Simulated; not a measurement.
# F6RuRb2, PBE with spin-orbit coupling: a self-consistent calculation at fixed positions

Program: an electronic-structure code (development build), plane waves with its own PAW datasets. The cell is a known structure type with other elements put in, at an estimated volume. It was generated, and needn't be a real material.

## Input

Lengths are in Å, energies in eV and positions fractional. Keys for the starting density, mixing and convergence are left out.

```yaml
crystal:
  lattice:
    - [0.0, 4.467132, 4.467132]
    - [4.467132, 0.0, 4.467132]
    - [4.467132, 4.467132, 0.0]
  atoms:
    - { symbol: F, position: [0.808, 0.192, 0.192] }
    - { symbol: F, position: [0.192, 0.808, 0.192] }
    - { symbol: F, position: [0.192, 0.808, 0.808] }
    - { symbol: F, position: [0.808, 0.192, 0.808] }
    - { symbol: F, position: [0.192, 0.192, 0.808] }
    - { symbol: F, position: [0.808, 0.808, 0.192] }
    - { symbol: Ru, position: [0.0, 0.0, 0.0] }
    - { symbol: Rb, position: [0.25, 0.25, 0.25] }
    - { symbol: Rb, position: [0.75, 0.75, 0.75] }
kpoints:
  mp_grid: { grid: [4, 4, 4], shift: [0.0, 0.0, 0.0] }
magnetization:
  noncollinear: true
  spin_orbit: true
scf:
  occupations: { method: gaussian, width: 0.1981 }
hamiltonian:
  pseudopotentials: { kind: paw_fr }
  xc: pbe
basis:
  ecutwfc: 420
```

## Result

- Free energy: -17265.0170 eV per cell, -1918.3352 eV per atom (its zero depends on the PAW datasets)
- Energy extrapolated to zero smearing: -17264.9015 eV per cell
- Valence electrons: 76
- k-points at the start of the run: 8
- Spin: spinor wavefunctions, with every site's spin moment under 0.01 μB

Electrons near each atom are the smooth valence density's integral over a sphere (radii in Å: F 0.96, Ru 1.40, Rb 1.40). The spheres may overlap, only waves up to 11 Å⁻¹ are summed, and the values aren't ionic charges.

| Atom | Electrons |
|---|---|
| F 1 | 6.89 |
| F 2 | 6.89 |
| F 3 | 6.89 |
| F 4 | 6.89 |
| F 5 | 6.89 |
| F 6 | 6.89 |
| Ru 7 | 19.21 |
| Rb 8 | 7.43 |
| Rb 9 | 7.43 |

Long-wave Fourier components of the smooth valence density, as its integral over the cell times exp(-iG·r), in electrons:

| h k l | d, Å | Re | Im |
|---|---|---|---|
| 0 0 1 | 5.158 | 26.9 | 0.00 |
| 0 1 0 | 5.158 | 26.9 | 0.00 |
| 1 0 0 | 5.158 | 26.9 | 0.00 |
| 1 1 1 | 5.158 | 26.9 | 0.00 |
| 0 1 1 | 4.467 | 16.1 | 0.00 |
| 1 0 1 | 4.467 | 16.1 | 0.00 |
| 1 1 0 | 4.467 | 16.1 | 0.00 |
| 0 1 -1 | 3.159 | 13.2 | 0.00 |
| 1 0 -1 | 3.159 | 13.2 | 0.00 |
| 1 1 2 | 3.159 | 13.2 | 0.00 |
| 1 2 1 | 3.159 | 13.2 | 0.00 |
| 1 -1 0 | 3.159 | 13.2 | 0.00 |
| 2 1 1 | 3.159 | 13.2 | 0.00 |
| 0 1 2 | 2.694 | 6.76 | 0.00 |

A later search on this cell and these settings reached a state 40 meV per atom lower, so the state above isn't the ground state.
